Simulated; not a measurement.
# Rb2Au2F2Se6, a composed functional: a self-consistent calculation at fixed positions

Program: an electronic-structure code (development build), plane waves with its own PAW datasets. The cell is a known structure type with other elements put in, at an estimated volume. It was generated, and needn't be a real material.

## Input

Lengths are in Å, energies in eV and positions fractional. Keys for the starting density, mixing and convergence are left out.

```yaml
crystal:
  lattice:
    - [6.228793, 3.647459, 0.0]
    - [6.228793, -3.647459, 0.0]
    - [-1.971072, -3.647459, -7.321965]
  atoms:
    - { symbol: Rb, position: [0.0527, 0.28499, 0.76771] }
    - { symbol: Rb, position: [0.9473, 0.71501, 0.23229] }
    - { symbol: Au, position: [0.2386, 0.7614, 0.0] }
    - { symbol: Au, position: [0.7614, 0.2386, 0.0] }
    - { symbol: F, position: [0.3787, 0.0303, 0.3484] }
    - { symbol: F, position: [0.6213, 0.9697, 0.6516] }
    - { symbol: Se, position: [0.42261, 0.2355, 0.18711] }
    - { symbol: Se, position: [0.57739, 0.7645, 0.81289] }
    - { symbol: Se, position: [0.99352, 0.80697, 0.67271] }
    - { symbol: Se, position: [0.52032, 0.67919, 0.32729] }
    - { symbol: Se, position: [0.00648, 0.19303, 0.32729] }
    - { symbol: Se, position: [0.47968, 0.32081, 0.67271] }
kpoints:
  mp_grid: { grid: [4, 3, 3], shift: [0.5, 0.5, 0.0] }
magnetization:
  spin_polarized: false
scf:
  occupations: { method: fermi_dirac }
  lower_state_search: "off"
hamiltonian:
  pseudopotentials: { kind: paw }
  xc: { exchange: { pbe: 0.55, slater: 0.45 }, correlation: lyp }
basis:
  ecutwfc: 420
```

## Result

- Free energy: -66411.7250 eV per cell, -5534.3104 eV per atom (its zero depends on the PAW datasets)
- Energy extrapolated to zero smearing: -66411.5690 eV per cell
- Valence electrons: 166
- k-points at the start of the run: 18
- Spin: not polarised

Electrons near each atom are the smooth valence density's integral over a sphere (radii in Å: Rb 1.40, Au 1.40, F 0.96, Se 1.40). The spheres may overlap, only waves up to 11 Å⁻¹ are summed, and the values aren't ionic charges.

| Atom | Electrons |
|---|---|
| Rb 1 | 7.45 |
| Rb 2 | 7.45 |
| Au 3 | 17.78 |
| Au 4 | 17.78 |
| F 5 | 6.56 |
| F 6 | 6.56 |
| Se 7 | 14.61 |
| Se 8 | 14.61 |
| Se 9 | 14.74 |
| Se 10 | 14.74 |
| Se 11 | 14.74 |
| Se 12 | 14.74 |

Long-wave Fourier components of the smooth valence density, as its integral over the cell times exp(-iG·r), in electrons:

| h k l | d, Å | Re | Im |
|---|---|---|---|
| 0 0 1 | 7.322 | 12.4 | 0.00 |
| 0 1 0 | 6.040 | 12.5 | 0.00 |
| 1 0 -1 | 6.040 | 12.5 | 0.00 |
| 1 1 0 | 6.015 | 17.1 | 0.00 |
| 0 1 1 | 5.479 | -18.7 | 0.00 |
| 1 0 0 | 5.479 | -18.7 | 0.00 |
| 1 1 -1 | 5.385 | 43.1 | 0.00 |
| 1 1 1 | 4.149 | 2.65 | 0.00 |
| 0 1 -1 | 4.123 | 11.7 | 0.00 |
| 1 0 -2 | 4.123 | 11.7 | 0.00 |
| 0 0 2 | 3.661 | -31.0 | 0.00 |
| 1 -1 -1 | 3.647 | -29.0 | 0.00 |
| 0 1 2 | 3.615 | -12.0 | 0.00 |
| 1 0 1 | 3.615 | -12.0 | 0.00 |

This state isn't known to be the ground state.
